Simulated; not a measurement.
# Fe, PBE: a self-consistent calculation at fixed positions

Program: an electronic-structure code (development build), plane waves with its own PAW datasets. The cell is a known structure type with other elements put in, at an estimated volume. It was generated, and needn't be a real material.

## Input

Lengths are in Å, energies in eV and positions fractional. Keys for the starting density, mixing and convergence are left out.

```yaml
crystal:
  lattice:
    - [-1.934594, 1.934594, 1.934594]
    - [1.934594, -1.934594, 1.934594]
    - [1.934594, 1.934594, -1.934594]
  atoms:
    - { symbol: Fe, position: [0.0, 0.0, 0.0] }
kpoints:
  mp_grid: { grid: [7, 7, 7], shift: [0.5, 0.5, 0.5] }
magnetization:
  spin_polarized: false
scf:
  occupations: { method: fermi_dirac }
  lower_state_search: "off"
hamiltonian:
  pseudopotentials: { kind: paw }
  xc: pbe
basis:
  ecutwfc: 420
```

## Result

- Free energy: -4476.3859 eV per cell, -4476.3859 eV per atom (its zero depends on the PAW datasets)
- Energy extrapolated to zero smearing: -4476.2375 eV per cell
- Valence electrons: 16
- k-points at the start of the run: 20
- Spin: not polarised

Electrons near each atom are the smooth valence density's integral over a sphere (radii in Å: Fe 1.40). The spheres may overlap, only waves up to 11 Å⁻¹ are summed, and the values aren't ionic charges.

| Atom | Electrons |
|---|---|
| Fe 1 | 14.72 |

Long-wave Fourier components of the smooth valence density, as its integral over the cell times exp(-iG·r), in electrons:

| h k l | d, Å | Re | Im |
|---|---|---|---|
| 0 0 1 | 2.736 | 10.7 | 0.00 |
| 0 1 0 | 2.736 | 10.7 | 0.00 |
| 0 1 -1 | 2.736 | 10.7 | 0.00 |
| 1 0 0 | 2.736 | 10.7 | 0.00 |
| 1 0 -1 | 2.736 | 10.7 | 0.00 |
| 1 -1 0 | 2.736 | 10.7 | 0.00 |
| 1 1 -1 | 1.935 | 8.22 | 0.00 |
| 1 -1 1 | 1.935 | 8.22 | 0.00 |
| 1 -1 -1 | 1.935 | 8.22 | 0.00 |
| 1 1 0 | 1.580 | 6.52 | 0.00 |
| 0 1 -2 | 1.580 | 6.52 | 0.00 |
| 0 2 -1 | 1.580 | 6.52 | 0.00 |
| 1 0 1 | 1.580 | 6.52 | 0.00 |
| 1 1 -2 | 1.580 | 6.52 | 0.00 |

This state isn't known to be the ground state.
